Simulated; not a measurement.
# F22Hf4V2Na2I, a composed functional +U: a self-consistent calculation at fixed positions

Program: an electronic-structure code (development build), plane waves with its own PAW datasets. The cell is a crystal's, with a point defect. It was generated, and needn't be a real material.

## Input

Lengths are in Å, energies in eV and positions fractional. Keys for the starting density, mixing and convergence are left out.

```yaml
crystal:
  lattice:
    - [1.066481, 3.52013, 7.073886]
    - [4.724055, -3.604277, -0.041603]
    - [3.509615, 7.093389, -7.157795]
  atoms:
    - { symbol: F, position: [0.204417, 0.359349, 0.088596], spin: 0.0 }
    - { symbol: F, position: [0.696778, 0.854014, 0.577972], spin: 0.0 }
    - { symbol: F, position: [0.327473, 0.165618, 0.412621], spin: 0.0 }
    - { symbol: F, position: [0.788746, 0.640395, 0.925453], spin: 0.0 }
    - { symbol: Hf, position: [0.359679, 0.62734, 0.136576], spin: 0.0 }
    - { symbol: Hf, position: [0.868312, 0.141614, 0.643005], spin: 0.0 }
    - { symbol: Hf, position: [0.136806, 0.86018, 0.367411], spin: 0.0 }
    - { symbol: Hf, position: [0.636821, 0.344978, 0.853438], spin: 0.0 }
    - { symbol: V, position: [0.264704, 0.764897, 0.751812], spin: 2.0 }
    - { symbol: V, position: [0.763528, 0.261957, 0.259045], spin: -2.0 }
    - { symbol: F, position: [0.997911, 0.971252, 0.519024], spin: 0.0 }
    - { symbol: F, position: [0.488014, 0.503877, 0.995515], spin: 0.0 }
    - { symbol: F, position: [0.267829, 0.735518, 0.969089], spin: 0.0 }
    - { symbol: F, position: [0.750907, 0.266579, 0.455312], spin: 0.0 }
    - { symbol: F, position: [0.434899, 0.520648, 0.753102], spin: 0.0 }
    - { symbol: F, position: [0.964495, 0.04653, 0.258551], spin: 0.0 }
    - { symbol: F, position: [0.223996, 0.733117, 0.53353], spin: 0.0 }
    - { symbol: F, position: [0.713756, 0.209831, 0.035175], spin: 0.0 }
    - { symbol: F, position: [0.066832, 0.955436, 0.741868], spin: 0.0 }
    - { symbol: F, position: [0.547593, 0.499168, 0.262675], spin: 0.0 }
    - { symbol: F, position: [0.193512, 0.849782, 0.166558], spin: 0.0 }
    - { symbol: F, position: [0.6721, 0.328017, 0.646436], spin: 0.0 }
    - { symbol: F, position: [0.343686, 0.679489, 0.330386], spin: 0.0 }
    - { symbol: F, position: [0.853037, 0.157432, 0.853837], spin: 0.0 }
    - { symbol: Na, position: [0.996116, 0.014565, 0.99209], spin: 0.0 }
    - { symbol: Na, position: [0.510902, 0.49224, 0.516023], spin: 0.0 }
    - { symbol: F, position: [0.455571, 0.067339, 0.810865], spin: 0.0 }
    - { symbol: F, position: [0.953351, 0.554748, 0.302457], spin: 0.0 }
    - { symbol: F, position: [0.05614, 0.425963, 0.691386], spin: 0.0 }
    - { symbol: F, position: [0.522696, 0.948614, 0.178975], spin: 0.0 }
    - { symbol: I, position: [0.765379, 0.731159, 0.150825], spin: 0.0 }
kpoints:
  mp_grid: { grid: [3, 3, 2], shift: [0.0, 0.5, 0.0] }
magnetization:
  spin_polarized: true
scf:
  occupations: { method: fermi_dirac }
hamiltonian:
  pseudopotentials: { kind: paw }
  xc:
    exchange: { pbe: { weight: 1.0, kappa: 0.98, mu: 0.1484 } }
    correlation: { pbe: { weight: 1.0, beta: 0.0421 } }
  hubbard:
    projectors: all-electron-ortho-atomic
    sites: [{ species: V, l: d, u_eff: 3.38 }]
basis:
  ecutwfc: 420
```

## Result

- Free energy: -96481.7805 eV per cell, -3112.3155 eV per atom (its zero depends on the PAW datasets)
- Energy extrapolated to zero smearing: -96481.7603 eV per cell
- Valence electrons: 319
- k-points at the start of the run: 10
- Spin: collinear

Electrons near each atom are the smooth valence density's integral over a sphere (radii in Å: F 0.96, Hf 1.40, V 1.40, Na 1.40, I 1.40). The spheres may overlap, only waves up to 11 Å⁻¹ are summed, and the values aren't ionic charges. The spin moments are the program's own, from other spheres that don't overlap.

| Atom | Electrons | Spin moment, μB |
|---|---|---|
| F 1 | 6.87 | 0.00 |
| F 2 | 6.75 | 0.00 |
| F 3 | 6.70 | 0.00 |
| F 4 | 6.78 | 0.01 |
| Hf 5 | 24.94 | 0.00 |
| Hf 6 | 24.23 | 0.00 |
| Hf 7 | 24.00 | 0.00 |
| Hf 8 | 24.25 | 0.00 |
| V 9 | 11.81 | 2.25 |
| V 10 | 11.78 | -2.20 |
| F 11 | 6.72 | 0.00 |
| F 12 | 6.73 | 0.07 |
| F 13 | 6.76 | 0.00 |
| F 14 | 6.70 | 0.00 |
| F 15 | 6.71 | 0.01 |
| F 16 | 6.75 | 0.11 |
| F 17 | 6.73 | 0.00 |
| F 18 | 6.69 | 0.01 |
| F 19 | 6.72 | 0.01 |
| F 20 | 6.73 | 0.01 |
| F 21 | 6.74 | 0.00 |
| F 22 | 6.75 | 0.00 |
| F 23 | 6.75 | 0.00 |
| F 24 | 6.73 | 0.00 |
| Na 25 | 8.39 | 0.00 |
| Na 26 | 8.37 | 0.00 |
| F 27 | 6.79 | 0.00 |
| F 28 | 6.79 | 0.02 |
| F 29 | 6.74 | 0.00 |
| F 30 | 6.75 | 0.01 |
| I 31 | 15.29 | 0.22 |

Long-wave Fourier components of the smooth valence density, as its integral over the cell times exp(-iG·r), in electrons:

| h k l | d, Å | Re | Im |
|---|---|---|---|
| 0 0 1 | 10.124 | 8.09 | -11.5 |
| 1 0 0 | 7.529 | -1.55 | 11.4 |
| 1 0 -1 | 7.096 | -4.19 | 6.17 |
| 0 1 0 | 5.752 | -1.56 | 11.2 |
| 0 1 -1 | 5.465 | -78.8 | 1.57 |
| 1 0 1 | 5.350 | -60.1 | 5.20 |
| 1 -1 0 | 5.125 | -16.3 | -1.20 |
| 0 0 2 | 5.062 | -31.2 | -13.4 |
| 1 0 -2 | 4.904 | -10.2 | 0.58 |
| 0 1 1 | 4.639 | 19.7 | 11.9 |
| 1 -1 -1 | 4.623 | 8.74 | 16.4 |
| 1 -1 1 | 4.524 | 4.52 | -1.36 |
| 1 1 -1 | 4.328 | -6.20 | -12.7 |
| 0 1 -2 | 4.216 | -13.1 | -3.36 |

This state isn't known to be the ground state.
